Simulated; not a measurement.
# H2Si2Ga2Ca2, PBE: a self-consistent calculation at fixed positions

Program: an electronic-structure code (development build), plane waves with its own PAW datasets. The cell is disordered. It was generated, and needn't be a real material.

## Input

Lengths are in Å, energies in eV and positions fractional. Keys for the starting density, mixing and convergence are left out.

```yaml
crystal:
  lattice:
    - [4.553415, 0.369236, -0.042612]
    - [-0.237431, 6.217849, -0.601969]
    - [0.553622, -0.138568, 5.506219]
  atoms:
    - { symbol: H, position: [0.869703, 0.715262, 0.362227] }
    - { symbol: H, position: [0.597213, 0.640971, 0.480905] }
    - { symbol: Si, position: [0.184953, 0.607893, 0.098568] }
    - { symbol: Si, position: [0.519135, 0.887439, 0.290313] }
    - { symbol: Ga, position: [0.995089, 0.57467, 0.660821] }
    - { symbol: Ga, position: [0.500468, 0.828068, 0.816251] }
    - { symbol: Ca, position: [0.692261, 0.320796, 0.178616] }
    - { symbol: Ca, position: [0.004569, 0.0803, 0.621854] }
kpoints:
  mp_grid: { grid: [4, 3, 4], shift: [0.5, 0.0, 0.5] }
magnetization:
  spin_polarized: false
scf:
  occupations: { method: fermi_dirac }
  lower_state_search: "off"
hamiltonian:
  pseudopotentials: { kind: paw }
  xc: pbe
basis:
  ecutwfc: 420
```

## Result

- Free energy: -12501.3343 eV per cell, -1562.6668 eV per atom (its zero depends on the PAW datasets)
- Energy extrapolated to zero smearing: -12501.2739 eV per cell
- Valence electrons: 56
- k-points at the start of the run: 24
- Spin: not polarised

Electrons near each atom are the smooth valence density's integral over a sphere (radii in Å: H 0.66, Si 1.40, Ga 1.40, Ca 1.40). The spheres may overlap, only waves up to 11 Å⁻¹ are summed, and the values aren't ionic charges.

| Atom | Electrons |
|---|---|
| H 1 | 0.60 |
| H 2 | 0.59 |
| Si 3 | 3.17 |
| Si 4 | 3.20 |
| Ga 5 | 11.92 |
| Ga 6 | 12.02 |
| Ca 7 | 8.44 |
| Ca 8 | 8.48 |

Long-wave Fourier components of the smooth valence density, as its integral over the cell times exp(-iG·r), in electrons:

| h k l | d, Å | Re | Im |
|---|---|---|---|
| 0 1 0 | 6.193 | -2.06 | 9.54 |
| 0 0 1 | 5.468 | -3.66 | 13.4 |
| 1 0 0 | 4.544 | 3.17 | 6.18 |
| 0 1 -1 | 4.389 | 13.4 | -2.64 |
| 0 1 1 | 3.860 | -12.6 | 3.49 |
| 1 1 0 | 3.764 | -3.44 | -8.12 |
| 1 0 1 | 3.670 | -8.80 | 7.34 |
| 1 -1 0 | 3.571 | -13.5 | 3.82 |
| 1 0 -1 | 3.343 | -18.0 | -5.57 |
| 1 -1 1 | 3.217 | -13.1 | -0.25 |
| 1 1 1 | 3.100 | 8.26 | -13.6 |
| 1 1 -1 | 3.100 | -3.62 | 9.77 |
| 0 2 0 | 3.097 | -0.25 | -0.88 |
| 0 2 -1 | 2.857 | -13.9 | 6.58 |

This state isn't known to be the ground state.
